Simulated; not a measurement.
# O6Sr2CoW, PBE: a self-consistent calculation at fixed positions

Program: an electronic-structure code (development build), plane waves with its own PAW datasets. The cell is a known structure type with other elements put in, at an estimated volume. It was generated, and needn't be a real material.

## Input

Lengths are in Å, energies in eV and positions fractional. Keys for the starting density, mixing and convergence are left out.

```yaml
crystal:
  lattice:
    - [0.0, 5.343154, 0.0]
    - [5.343154, 0.0, 0.0]
    - [2.671577, 2.671577, -4.141638]
  atoms:
    - { symbol: O, position: [0.2261, 0.2261, 0.5478] }
    - { symbol: O, position: [0.7739, 0.7739, 0.4522] }
    - { symbol: Sr, position: [0.75, 0.25, 0.5] }
    - { symbol: Sr, position: [0.25, 0.75, 0.5] }
    - { symbol: O, position: [0.2872, 0.207, 0.0] }
    - { symbol: O, position: [0.207, 0.7128, 0.0] }
    - { symbol: O, position: [0.7128, 0.793, 0.0] }
    - { symbol: O, position: [0.793, 0.2872, 0.0] }
    - { symbol: Co, position: [0.5, 0.5, 0.0], spin: 3.0 }
    - { symbol: W, position: [0.0, 0.0, 0.0], spin: 1.0 }
kpoints:
  mp_grid: { grid: [4, 4, 4], shift: [0.0, 0.0, 0.0] }
magnetization:
  spin_polarized: true
scf:
  occupations: { method: fermi_dirac }
hamiltonian:
  pseudopotentials: { kind: paw }
  xc: pbe
basis:
  ecutwfc: 420
```

## Result

- Free energy: -26011.8234 eV per cell, -2601.1823 eV per atom (its zero depends on the PAW datasets)
- Energy extrapolated to zero smearing: -26011.7969 eV per cell
- Valence electrons: 87
- k-points at the start of the run: 14
- Spin: collinear
- Total spin moment of the cell: about 1.2 μB

Electrons near each atom are the smooth valence density's integral over a sphere (radii in Å: O 0.95, Sr 1.40, Co 1.39, W 1.40). The spheres may overlap, only waves up to 11 Å⁻¹ are summed, and the values aren't ionic charges. The spin moments are the program's own, from other spheres that don't overlap.

| Atom | Electrons | Spin moment, μB |
|---|---|---|
| O 1 | 5.78 | 0.04 |
| O 2 | 5.78 | 0.04 |
| Sr 3 | 8.07 | 0.00 |
| Sr 4 | 8.07 | 0.00 |
| O 5 | 5.79 | -0.01 |
| O 6 | 5.79 | -0.01 |
| O 7 | 5.79 | -0.01 |
| O 8 | 5.79 | -0.01 |
| Co 9 | 17.17 | 1.06 |
| W 10 | 13.97 | 0.00 |

Long-wave Fourier components of the smooth valence density, as its integral over the cell times exp(-iG·r), in electrons:

| h k l | d, Å | Re | Im |
|---|---|---|---|
| 0 1 0 | 4.490 | -2.60 | 0.00 |
| 0 1 1 | 4.490 | -2.60 | 0.00 |
| 1 0 0 | 4.490 | -2.60 | 0.00 |
| 1 0 1 | 4.490 | -2.60 | 0.00 |
| 0 0 1 | 4.142 | 21.9 | 0.00 |
| 1 1 1 | 3.778 | 19.7 | 0.00 |
| 1 -1 0 | 3.778 | 19.7 | 0.00 |
| 1 1 0 | 2.791 | 17.8 | 0.00 |
| 1 1 2 | 2.791 | 17.8 | 0.00 |
| 1 -1 1 | 2.791 | 17.8 | 0.00 |
| 1 -1 -1 | 2.791 | 17.8 | 0.00 |
| 0 2 1 | 2.672 | 19.8 | 0.00 |
| 2 0 1 | 2.672 | 19.8 | 0.00 |
| 0 1 2 | 2.453 | -8.70 | 0.00 |

This state isn't known to be the ground state.
